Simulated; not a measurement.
# NRb, r2SCAN0: a self-consistent calculation at fixed positions

Program: an electronic-structure code (development build), plane waves with its own PAW datasets. The cell is a known structure type with other elements put in, at an estimated volume. It was generated, and needn't be a real material.

## Input

Lengths are in Å, energies in eV and positions fractional. Keys for the starting density, mixing and convergence are left out.

```yaml
crystal:
  lattice:
    - [4.311791, 0.0, 0.0]
    - [0.0, 4.311791, 0.0]
    - [0.0, 0.0, 4.311791]
  atoms:
    - { symbol: "N", position: [0.5, 0.5, 0.5] }
    - { symbol: Rb, position: [0.0, 0.0, 0.0] }
kpoints:
  mp_grid: { grid: [3, 3, 3], shift: [0, 0, 0] }
magnetization:
  spin_polarized: false
scf:
  occupations: { method: fermi_dirac }
hamiltonian:
  pseudopotentials: { kind: paw }
  xc: r2scan0
basis:
  ecutwfc: 500
```

## Result

The hybrid ran on the mesh above. Its free energy and density were then corrected to a 4×4×4 mesh, by adding the change that an r2SCAN run showed between the two meshes.

- Free energy: -3656.5124 eV per cell, -1828.2562 eV per atom (its zero depends on the PAW datasets)
- Valence electrons: 14
- k-points at the start of the run: 4
- Spin: not polarised

Electrons near each atom are the smooth valence density's integral over a sphere (radii in Å: N 1.02, Rb 1.40). The spheres may overlap, only waves up to 11 Å⁻¹ are summed, and the values aren't ionic charges.

| Atom | Electrons |
|---|---|
| N 1 | 4.17 |
| Rb 2 | 7.42 |

Long-wave Fourier components of the smooth valence density, as its integral over the cell times exp(-iG·r), in electrons:

| h k l | d, Å | Re | Im |
|---|---|---|---|
| 0 0 1 | 4.312 | 1.63 | 0.00 |
| 0 1 0 | 4.312 | 1.63 | 0.00 |
| 1 0 0 | 4.312 | 1.63 | 0.00 |
| 0 1 1 | 3.049 | 7.57 | 0.00 |
| 0 1 -1 | 3.049 | 7.57 | 0.00 |
| 1 0 1 | 3.049 | 7.57 | 0.00 |
| 1 0 -1 | 3.049 | 7.57 | 0.00 |
| 1 1 0 | 3.049 | 7.57 | 0.00 |
| 1 -1 0 | 3.049 | 7.57 | 0.00 |
| 1 1 1 | 2.489 | 0.58 | 0.00 |
| 1 1 -1 | 2.489 | 0.58 | 0.00 |
| 1 -1 1 | 2.489 | 0.58 | 0.00 |
| 1 -1 -1 | 2.489 | 0.58 | 0.00 |
| 0 0 2 | 2.156 | 4.40 | 0.00 |

A later search on this cell and these settings reached a state 405 meV per atom lower, so the state above isn't the ground state.
